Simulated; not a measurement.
# EuIn2, a composed functional: a self-consistent calculation at fixed positions

Program: an electronic-structure code (development build), plane waves with its own PAW datasets. The cell is a known structure type with other elements put in, at an estimated volume. It was generated, and needn't be a real material.

## Input

Lengths are in Å, energies in eV and positions fractional. Keys for the starting density, mixing and convergence are left out.

```yaml
crystal:
  lattice:
    - [4.885419, 0.0, 0.0]
    - [-2.44271, 4.230901, 0.0]
    - [0.0, 0.0, 3.641947]
  atoms:
    - { symbol: Eu, position: [0.0, 0.0, 0.0] }
    - { symbol: In, position: [0.3333, 0.6667, 0.5] }
    - { symbol: In, position: [0.6666, 0.3333, 0.5] }
kpoints:
  mp_grid: { grid: [4, 4, 5], shift: [0.0, 0.0, 0.0] }
magnetization:
  spin_polarized: false
scf:
  occupations: { method: fermi_dirac, width: 0.1253 }
  lower_state_search: standard
hamiltonian:
  pseudopotentials: { kind: paw }
  xc: { exchange: r2scan, correlation: pbesol }
basis:
  ecutwfc: 500
```

## Result

- Free energy: -20027.1367 eV per cell, -6675.7122 eV per atom (its zero depends on the PAW datasets)
- Energy extrapolated to zero smearing: -20027.0330 eV per cell
- Valence electrons: 43
- k-points at the start of the run: 42 (the crystal's symmetry wasn't imposed)
- Spin: not polarised

Electrons near each atom are the smooth valence density's integral over a sphere (radii in Å: Eu 1.40, In 1.40). The spheres may overlap, only waves up to 11 Å⁻¹ are summed, and the values aren't ionic charges.

| Atom | Electrons |
|---|---|
| Eu 1 | 14.75 |
| In 2 | 11.60 |
| In 3 | 11.60 |

Long-wave Fourier components of the smooth valence density, as its integral over the cell times exp(-iG·r), in electrons:

| h k l | d, Å | Re | Im |
|---|---|---|---|
| 0 1 0 | 4.231 | 2.61 | 0.00 |
| 1 -1 0 | 4.231 | 2.61 | 0.00 |
| 1 0 0 | 4.231 | 2.61 | 0.00 |
| 0 0 1 | 3.642 | -6.48 | 0.00 |
| 0 1 1 | 2.760 | 15.8 | 0.00 |
| 0 1 -1 | 2.760 | 15.8 | 0.00 |
| 1 -1 1 | 2.760 | 15.8 | 0.00 |
| 1 -1 -1 | 2.760 | 15.8 | 0.00 |
| 1 0 1 | 2.760 | 15.8 | 0.00 |
| 1 0 -1 | 2.760 | 15.8 | 0.00 |
| 1 -2 0 | 2.443 | 20.0 | 0.00 |
| 1 1 0 | 2.443 | 20.0 | 0.00 |
| 2 -1 0 | 2.443 | 20.0 | 0.01 |
| 0 2 0 | 2.115 | 1.42 | 0.00 |

This state isn't known to be the ground state.
